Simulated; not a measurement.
# N3Ca3B, PBE: a self-consistent calculation at fixed positions

Program: an electronic-structure code (development build), plane waves with its own PAW datasets. The cell is disordered. It was generated, and needn't be a real material.

## Input

Lengths are in Å, energies in eV and positions fractional. Keys for the starting density, mixing and convergence are left out.

```yaml
crystal:
  lattice:
    - [5.047965, -0.075507, 0.701187]
    - [0.127828, 4.905456, -0.645317]
    - [-0.006152, 0.347715, 4.334498]
  atoms:
    - { symbol: "N", position: [0.218794, 0.050502, 0.307855] }
    - { symbol: "N", position: [0.35014, 0.111258, 0.803768] }
    - { symbol: Ca, position: [0.546994, 0.411977, 0.32604] }
    - { symbol: Ca, position: [0.878203, 0.138191, 0.7537] }
    - { symbol: "N", position: [0.69986, 0.866488, 0.194541] }
    - { symbol: Ca, position: [0.191391, 0.651692, 0.900334] }
    - { symbol: B, position: [0.939178, 0.695019, 0.440605] }
kpoints:
  mp_grid: { grid: [4, 4, 4], shift: [0.0, 0.0, 0.5] }
magnetization:
  spin_polarized: false
scf:
  occupations: { method: fermi_dirac }
  lower_state_search: "off"
hamiltonian:
  pseudopotentials: { kind: paw }
  xc: pbe
basis:
  ecutwfc: 420
```

## Result

- Free energy: -6753.3500 eV per cell, -964.7643 eV per atom (its zero depends on the PAW datasets)
- Energy extrapolated to zero smearing: -6753.3145 eV per cell
- Valence electrons: 48
- k-points at the start of the run: 32
- Spin: not polarised

Electrons near each atom are the smooth valence density's integral over a sphere (radii in Å: N 1.02, Ca 1.40, B 1.15). The spheres may overlap, only waves up to 11 Å⁻¹ are summed, and the values aren't ionic charges.

| Atom | Electrons |
|---|---|
| N 1 | 4.38 |
| N 2 | 4.49 |
| Ca 3 | 8.58 |
| Ca 4 | 8.64 |
| N 5 | 4.51 |
| Ca 6 | 8.63 |
| B 7 | 2.47 |

Long-wave Fourier components of the smooth valence density, as the integral over the cell of the density times exp(-iG·r), in electrons:

| h k l | d, Å | Re | Im |
|---|---|---|---|
| 1 0 0 | 5.051 | 0.00 | -2.47 |
| 0 1 0 | 4.943 | 3.86 | -2.40 |
| 0 0 1 | 4.303 | 2.12 | 0.46 |
| 1 -1 0 | 3.533 | 1.72 | -2.28 |
| 1 1 0 | 3.532 | 6.93 | 4.41 |
| 1 0 1 | 3.517 | 5.63 | 4.47 |
| 0 1 -1 | 3.330 | -2.45 | 0.80 |
| 0 1 1 | 3.168 | 3.76 | 8.29 |
| 1 0 -1 | 3.078 | -1.76 | -12.4 |
| 1 -1 1 | 2.923 | -13.0 | -4.30 |
| 1 1 1 | 2.812 | -2.55 | 6.36 |
| 1 1 -1 | 2.656 | 0.65 | 0.70 |
| 1 -1 -1 | 2.572 | 1.13 | 13.0 |
| 2 0 0 | 2.525 | -4.35 | -0.68 |

This state isn't known to be the ground state.
